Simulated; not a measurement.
# YbNi5, r2SCAN: a self-consistent calculation at fixed positions

Program: an electronic-structure code (development build), plane waves with its own PAW datasets. The cell is a crystal's, with a point defect. It was generated, and needn't be a real material.

## Input

Lengths are in Å, energies in eV and positions fractional. Keys for the starting density, mixing and convergence are left out.

```yaml
crystal:
  lattice:
    - [4.719238, -0.067, -0.014999]
    - [-2.417643, 4.136929, -0.044925]
    - [-0.012279, -0.049554, 3.98732]
  atoms:
    - { symbol: Yb, position: [0.991733, 0.9838, 0.97915] }
    - { symbol: Ni, position: [0.333852, 0.663957, 0.986119] }
    - { symbol: Ni, position: [0.680923, 0.345671, 0.010111] }
    - { symbol: Ni, position: [0.502984, 0.993477, 0.491862] }
    - { symbol: Ni, position: [0.519546, 0.512176, 0.521959] }
    - { symbol: Ni, position: [0.001158, 0.505727, 0.505882] }
kpoints:
  mp_grid: { grid: [5, 5, 5], shift: [0.0, 0.0, 0.0] }
magnetization:
  spin_polarized: false
scf:
  occupations: { method: fermi_dirac }
  lower_state_search: standard
hamiltonian:
  pseudopotentials: { kind: paw }
  xc: r2scan
basis:
  ecutwfc: 500
```

## Result

- Free energy: -43033.1369 eV per cell, -7172.1895 eV per atom (its zero depends on the PAW datasets)
- Energy extrapolated to zero smearing: -43032.9248 eV per cell
- Valence electrons: 114
- k-points at the start of the run: 63
- Spin: not polarised

Electrons near each atom are the smooth valence density's integral over a sphere (radii in Å: Yb 1.40, Ni 1.38). The spheres may overlap, only waves up to 11 Å⁻¹ are summed, and the values aren't ionic charges.

| Atom | Electrons |
|---|---|
| Yb 1 | 22.23 |
| Ni 2 | 17.98 |
| Ni 3 | 17.98 |
| Ni 4 | 17.95 |
| Ni 5 | 17.99 |
| Ni 6 | 18.04 |

Long-wave Fourier components of the smooth valence density, as its integral over the cell times exp(-iG·r), in electrons:

| h k l | d, Å | Re | Im |
|---|---|---|---|
| 1 -1 0 | 4.141 | -11.5 | -0.95 |
| 0 1 0 | 4.101 | -12.9 | 4.82 |
| 1 0 0 | 4.040 | -10.3 | 3.71 |
| 0 0 1 | 3.986 | 3.67 | 4.73 |
| 0 1 -1 | 2.895 | 16.7 | 1.04 |
| 1 -1 1 | 2.882 | 14.6 | 3.59 |
| 1 0 -1 | 2.864 | 15.2 | -1.56 |
| 1 -1 -1 | 2.862 | 17.5 | -4.37 |
| 0 1 1 | 2.823 | 12.4 | -1.06 |
| 1 0 1 | 2.812 | 17.9 | 0.83 |
| 1 -2 0 | 2.395 | 25.8 | -0.15 |
| 2 -1 0 | 2.359 | 25.7 | -0.64 |
| 1 1 0 | 2.337 | 24.9 | -1.80 |
| 2 -2 0 | 2.070 | 33.4 | -2.53 |

This state isn't known to be the ground state.
